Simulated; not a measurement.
# Er4Ni2Si6, r2SCAN: a self-consistent calculation at fixed positions

Program: an electronic-structure code (development build), plane waves with its own PAW datasets. The cell is a known structure type with other elements put in, at an estimated volume. It was generated, and needn't be a real material.

## Input

Lengths are in Å, energies in eV and positions fractional. Keys for the starting density, mixing and convergence are left out.

```yaml
crystal:
  lattice:
    - [7.911724, 0.0, 0.0]
    - [-3.955862, 6.851754, 0.0]
    - [0.0, 0.0, 4.097422]
  atoms:
    - { symbol: Er, position: [0.0, 0.0, 0.0] }
    - { symbol: Er, position: [0.5, 0.0, 0.0] }
    - { symbol: Er, position: [0.5, 0.5, 0.0] }
    - { symbol: Er, position: [0.0, 0.5, 0.0] }
    - { symbol: Ni, position: [0.3333, 0.6667, 0.5] }
    - { symbol: Ni, position: [0.6666, 0.3333, 0.5] }
    - { symbol: Si, position: [0.1702, 0.3403, 0.5] }
    - { symbol: Si, position: [0.8299, 0.1702, 0.5] }
    - { symbol: Si, position: [0.6597, 0.8299, 0.5] }
    - { symbol: Si, position: [0.8298, 0.6597, 0.5] }
    - { symbol: Si, position: [0.1701, 0.8298, 0.5] }
    - { symbol: Si, position: [0.3403, 0.1701, 0.5] }
kpoints:
  mp_grid: { grid: [3, 3, 5], shift: [0.0, 0.0, 0.0] }
magnetization:
  spin_polarized: false
scf:
  occupations: { method: fermi_dirac, width: 0.0208 }
hamiltonian:
  pseudopotentials: { kind: paw }
  xc: r2scan
basis:
  ecutwfc: 500
```

## Result

- Free energy: -63920.1032 eV per cell, -5326.6753 eV per atom (its zero depends on the PAW datasets)
- Energy extrapolated to zero smearing: -63920.0107 eV per cell
- Valence electrons: 148
- k-points at the start of the run: 23 (the crystal's symmetry wasn't imposed)
- Spin: not polarised

Electrons near each atom are the smooth valence density's integral over a sphere (radii in Å: Er 1.40, Ni 1.38, Si 1.40). The spheres may overlap, only waves up to 11 Å⁻¹ are summed, and the values aren't ionic charges.

| Atom | Electrons |
|---|---|
| Er 1 | 20.00 |
| Er 2 | 19.96 |
| Er 3 | 19.96 |
| Er 4 | 19.96 |
| Ni 5 | 18.04 |
| Ni 6 | 18.04 |
| Si 7 | 3.68 |
| Si 8 | 3.68 |
| Si 9 | 3.68 |
| Si 10 | 3.68 |
| Si 11 | 3.68 |
| Si 12 | 3.68 |

Long-wave Fourier components of the smooth valence density, as its integral over the cell times exp(-iG·r), in electrons:

| h k l | d, Å | Re | Im |
|---|---|---|---|
| 0 1 0 | 6.852 | -14.3 | 0.00 |
| 1 0 0 | 6.852 | -14.3 | -0.01 |
| 1 -1 0 | 6.852 | -14.3 | -0.01 |
| 0 0 1 | 4.097 | 25.3 | 0.00 |
| 1 1 0 | 3.956 | 26.6 | 0.01 |
| 1 -2 0 | 3.956 | 26.6 | 0.01 |
| 2 -1 0 | 3.956 | 26.6 | 0.02 |
| 0 1 1 | 3.517 | 13.3 | 0.00 |
| 0 1 -1 | 3.517 | 13.3 | 0.00 |
| 1 0 1 | 3.517 | 13.3 | 0.00 |
| 1 0 -1 | 3.517 | 13.3 | 0.00 |
| 1 -1 1 | 3.517 | 13.3 | 0.00 |
| 1 -1 -1 | 3.517 | 13.3 | 0.00 |
| 0 2 0 | 3.426 | 43.7 | 0.00 |

This state isn't known to be the ground state.
